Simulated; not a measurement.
# F24Cd4Pd4, a composed functional: a self-consistent calculation at fixed positions

Program: an electronic-structure code (development build), plane waves with its own PAW datasets. The cell is a slab in vacuum. It was generated, and needn't be a real material.

## Input

Lengths are in Å, energies in eV and positions fractional. Keys for the starting density, mixing and convergence are left out.

```yaml
crystal:
  lattice:
    - [4.978969, 0.0, 0.0]
    - [-0.205725, -5.769266, 0.0]
    - [0.0, 0.0, 23.02195]
  atoms:
    - { symbol: F, position: [0.514451, 0.418396, 0.133977] }
    - { symbol: F, position: [0.041609, 0.98944, 0.305846] }
    - { symbol: F, position: [0.573001, 0.565619, 0.469692] }
    - { symbol: F, position: [0.067038, 0.111364, 0.646262] }
    - { symbol: F, position: [0.50012, 0.663475, 0.030798] }
    - { symbol: F, position: [0.039601, 0.291949, 0.200147] }
    - { symbol: F, position: [0.543085, 0.828423, 0.363897] }
    - { symbol: F, position: [0.04476, 0.415652, 0.528235] }
    - { symbol: F, position: [0.012284, 0.55184, 0.084559] }
    - { symbol: F, position: [0.498274, 0.117853, 0.248095] }
    - { symbol: F, position: [0.056325, 0.735209, 0.412967] }
    - { symbol: F, position: [0.510713, 0.28019, 0.579131] }
    - { symbol: F, position: [0.349222, 0.899711, 0.151484] }
    - { symbol: F, position: [0.858694, 0.496921, 0.309874] }
    - { symbol: F, position: [0.362054, 0.047235, 0.477086] }
    - { symbol: F, position: [0.846937, 0.640049, 0.632494] }
    - { symbol: F, position: [0.83152, 0.066555, 0.081533] }
    - { symbol: F, position: [0.376267, 0.605362, 0.247171] }
    - { symbol: F, position: [0.873772, 0.18923, 0.422965] }
    - { symbol: F, position: [0.35632, 0.778159, 0.588195] }
    - { symbol: F, position: [0.296862, 0.199128, 0.028506] }
    - { symbol: F, position: [0.88406, 0.769959, 0.190191] }
    - { symbol: F, position: [0.343341, 0.353152, 0.363845] }
    - { symbol: F, position: [0.850691, 0.939128, 0.532489] }
    - { symbol: Cd, position: [0.654322, 0.35971, 0.051398] }
    - { symbol: Cd, position: [0.181274, 0.938678, 0.219843] }
    - { symbol: Cd, position: [0.683243, 0.542378, 0.387595] }
    - { symbol: Cd, position: [0.205216, 0.137465, 0.555371] }
    - { symbol: Pd, position: [0.196815, 0.825569, 0.056895] }
    - { symbol: Pd, position: [0.701588, 0.455454, 0.222103] }
    - { symbol: Pd, position: [0.214337, 0.017336, 0.388325] }
    - { symbol: Pd, position: [0.695943, 0.585062, 0.556739] }
kpoints:
  mp_grid: { grid: [4, 3, 1], shift: [0.5, 0.5, 0.0] }
magnetization:
  spin_polarized: false
scf:
  occupations: { method: fermi_dirac }
  lower_state_search: "off"
hamiltonian:
  pseudopotentials: { kind: paw }
  xc: { exchange: rpbe, correlation: lda }
basis:
  ecutwfc: 420
```

## Result

- Free energy: -81047.5995 eV per cell, -2532.7375 eV per atom (its zero depends on the PAW datasets)
- Energy extrapolated to zero smearing: -81047.3498 eV per cell
- Valence electrons: 320
- k-points at the start of the run: 6
- Spin: not polarised

Electrons near each atom are the smooth valence density's integral over a sphere (radii in Å: F 0.96, Cd 1.40, Pd 1.40). The spheres may overlap, only waves up to 11 Å⁻¹ are summed, and the values aren't ionic charges.

| Atom | Electrons |
|---|---|
| F 1 | 6.66 |
| F 2 | 6.65 |
| F 3 | 6.72 |
| F 4 | 6.49 |
| F 5 | 6.77 |
| F 6 | 6.67 |
| F 7 | 6.75 |
| F 8 | 6.72 |
| F 9 | 6.70 |
| F 10 | 6.67 |
| F 11 | 6.72 |
| F 12 | 6.80 |
| F 13 | 6.75 |
| F 14 | 6.67 |
| F 15 | 6.65 |
| F 16 | 6.57 |
| F 17 | 6.66 |
| F 18 | 6.69 |
| F 19 | 6.60 |
| F 20 | 6.57 |
| F 21 | 6.67 |
| F 22 | 6.73 |
| F 23 | 6.69 |
| F 24 | 6.62 |
| Cd 25 | 18.97 |
| Cd 26 | 19.55 |
| Cd 27 | 19.20 |
| Cd 28 | 19.41 |
| Pd 29 | 17.08 |
| Pd 30 | 16.95 |
| Pd 31 | 17.15 |
| Pd 32 | 17.04 |

Long-wave Fourier components of the smooth valence density, as its integral over the cell times exp(-iG·r), in electrons:

| h k l | d, Å | Re | Im |
|---|---|---|---|
| 0 0 1 | 23.022 | -57.0 | -121 |
| 0 0 2 | 11.511 | 45.2 | -54.6 |
| 0 0 3 | 7.674 | -0.10 | 0.41 |
| 0 1 0 | 5.769 | -6.83 | 1.22 |
| 0 0 4 | 5.755 | -3.48 | -46.0 |
| 0 1 1 | 5.596 | 2.60 | 4.58 |
| 0 1 -1 | 5.596 | -11.9 | -1.30 |
| 0 1 2 | 5.158 | -10.6 | -6.50 |
| 0 1 -2 | 5.158 | -1.86 | -9.89 |
| 1 0 0 | 4.976 | -4.52 | -8.79 |
| 1 0 1 | 4.864 | -10.9 | 1.91 |
| 1 0 -1 | 4.864 | -3.50 | -7.12 |
| 0 1 3 | 4.611 | 0.43 | 7.14 |
| 0 1 -3 | 4.611 | -10.8 | -2.06 |

This state isn't known to be the ground state.
